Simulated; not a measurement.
# Zn2CdSnTe4, a composed functional: a self-consistent calculation at fixed positions

Program: an electronic-structure code (development build), plane waves with its own PAW datasets. The cell is a known structure type with other elements put in, at an estimated volume. It was generated, and needn't be a real material.

## Input

Lengths are in Å, energies in eV and positions fractional. Keys for the starting density, mixing and convergence are left out.

```yaml
crystal:
  lattice:
    - [-3.995306, 3.995306, 3.422496]
    - [3.995306, -3.995306, 3.422496]
    - [3.995306, 3.995306, -3.422496]
  atoms:
    - { symbol: Zn, position: [0.5, 0.0, 0.5] }
    - { symbol: Zn, position: [0.0, 0.5, 0.5] }
    - { symbol: Cd, position: [0.5, 0.5, 0.0] }
    - { symbol: Sn, position: [0.0, 0.0, 0.0] }
    - { symbol: Te, position: [0.42166, 0.42166, 0.36418] }
    - { symbol: Te, position: [0.57834, 0.94252, 0.0] }
    - { symbol: Te, position: [0.05748, 0.05748, 0.63582] }
    - { symbol: Te, position: [0.94252, 0.57834, 0.0] }
kpoints:
  mp_grid: { grid: [4, 4, 3], shift: [0.0, 0.0, 0.5] }
magnetization:
  spin_polarized: false
scf:
  occupations: { method: fermi_dirac, width: 0.1017 }
  lower_state_search: "off"
hamiltonian:
  pseudopotentials: { kind: paw }
  xc: { exchange: b88, correlation: pbe }
basis:
  ecutwfc: 420
```

## Result

- Free energy: -48977.7623 eV per cell, -6122.2203 eV per atom (its zero depends on the PAW datasets)
- Energy extrapolated to zero smearing: -48977.7049 eV per cell
- Valence electrons: 122
- k-points at the start of the run: 17
- Spin: not polarised

Electrons near each atom are the smooth valence density's integral over a sphere (radii in Å: Zn 1.40, Cd 1.40, Sn 1.40, Te 1.40). The spheres may overlap, only waves up to 11 Å⁻¹ are summed, and the values aren't ionic charges.

| Atom | Electrons |
|---|---|
| Zn 1 | 10.80 |
| Zn 2 | 10.80 |
| Cd 3 | 18.88 |
| Sn 4 | 12.48 |
| Te 5 | 14.16 |
| Te 6 | 14.16 |
| Te 7 | 14.16 |
| Te 8 | 14.16 |

Long-wave Fourier components of the smooth valence density, as its integral over the cell times exp(-iG·r), in electrons:

| h k l | d, Å | Re | Im |
|---|---|---|---|
| 0 0 1 | 5.650 | 17.2 | 0.00 |
| 1 -1 0 | 5.650 | 17.2 | 0.00 |
| 0 1 0 | 5.198 | -4.54 | 0.00 |
| 0 1 -1 | 5.198 | -4.55 | 0.00 |
| 1 0 0 | 5.198 | -4.54 | 0.00 |
| 1 0 -1 | 5.198 | -4.55 | 0.00 |
| 1 -1 1 | 3.995 | 14.5 | 0.00 |
| 1 -1 -1 | 3.995 | 14.5 | 0.00 |
| 1 1 -1 | 3.422 | 0.03 | 0.00 |
| 0 1 1 | 3.168 | -6.12 | 27.0 |
| 0 1 -2 | 3.168 | -6.12 | 27.0 |
| 1 0 1 | 3.168 | -6.12 | 27.0 |
| 1 0 -2 | 3.168 | -6.12 | 27.0 |
| 1 -2 0 | 3.168 | -6.12 | 27.0 |

This state isn't known to be the ground state.
